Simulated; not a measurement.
# Pt3Al2, PBEsol: a self-consistent calculation at fixed positions

Program: an electronic-structure code (development build), plane waves with its own PAW datasets. The cell is a crystal's, with a point defect. It was generated, and needn't be a real material.

## Input

Lengths are in Å, energies in eV and positions fractional. Keys for the starting density, mixing and convergence are left out.

```yaml
crystal:
  lattice:
    - [5.508535, -0.100161, 0.107664]
    - [-2.841009, 4.840803, 0.094684]
    - [0.074031, 0.11792, 3.885687]
  atoms:
    - { symbol: Pt, position: [0.504494, 0.993883, 0.515932] }
    - { symbol: Pt, position: [0.494268, 0.482958, 0.515024] }
    - { symbol: Pt, position: [0.007614, 0.501771, 0.483353] }
    - { symbol: Al, position: [0.672219, 0.321012, 0.015465] }
    - { symbol: Al, position: [0.329493, 0.652888, 0.982046] }
kpoints:
  mp_grid: { grid: [4, 4, 5], shift: [0.5, 0.5, 0.0] }
magnetization:
  spin_polarized: false
scf:
  occupations: { method: fermi_dirac }
  lower_state_search: "off"
hamiltonian:
  pseudopotentials: { kind: paw }
  xc: pbesol
basis:
  ecutwfc: 420
```

## Result

- Free energy: -38202.2238 eV per cell, -7640.4448 eV per atom (its zero depends on the PAW datasets)
- Energy extrapolated to zero smearing: -38202.1764 eV per cell
- Valence electrons: 60
- k-points at the start of the run: 40
- Spin: not polarised

Electrons near each atom are the smooth valence density's integral over a sphere (radii in Å: Pt 1.40, Al 1.40). The spheres may overlap, only waves up to 11 Å⁻¹ are summed, and the values aren't ionic charges.

| Atom | Electrons |
|---|---|
| Pt 1 | 17.18 |
| Pt 2 | 17.11 |
| Pt 3 | 17.22 |
| Al 4 | 2.54 |
| Al 5 | 2.64 |

Long-wave Fourier components of the smooth valence density, as its integral over the cell times exp(-iG·r), in electrons:

| h k l | d, Å | Re | Im |
|---|---|---|---|
| 1 -1 0 | 4.850 | -16.2 | 0.62 |
| 0 1 0 | 4.781 | -15.9 | -0.95 |
| 1 0 0 | 4.693 | -15.8 | -0.80 |
| 0 0 1 | 3.878 | -37.2 | 1.22 |
| 0 1 1 | 3.108 | 10.5 | 1.84 |
| 1 0 1 | 3.089 | 10.6 | -2.78 |
| 1 -1 1 | 3.034 | 10.3 | 0.79 |
| 1 -1 -1 | 3.023 | 10.4 | -1.42 |
| 0 1 -1 | 2.924 | 10.0 | -0.61 |
| 1 0 -1 | 2.898 | 10.0 | 3.77 |
| 1 -2 0 | 2.805 | -9.22 | 2.45 |
| 2 -1 0 | 2.751 | -9.29 | 0.22 |
| 1 1 0 | 2.714 | -9.25 | 1.92 |
| 2 -2 0 | 2.425 | 25.4 | -2.98 |

This state isn't known to be the ground state.
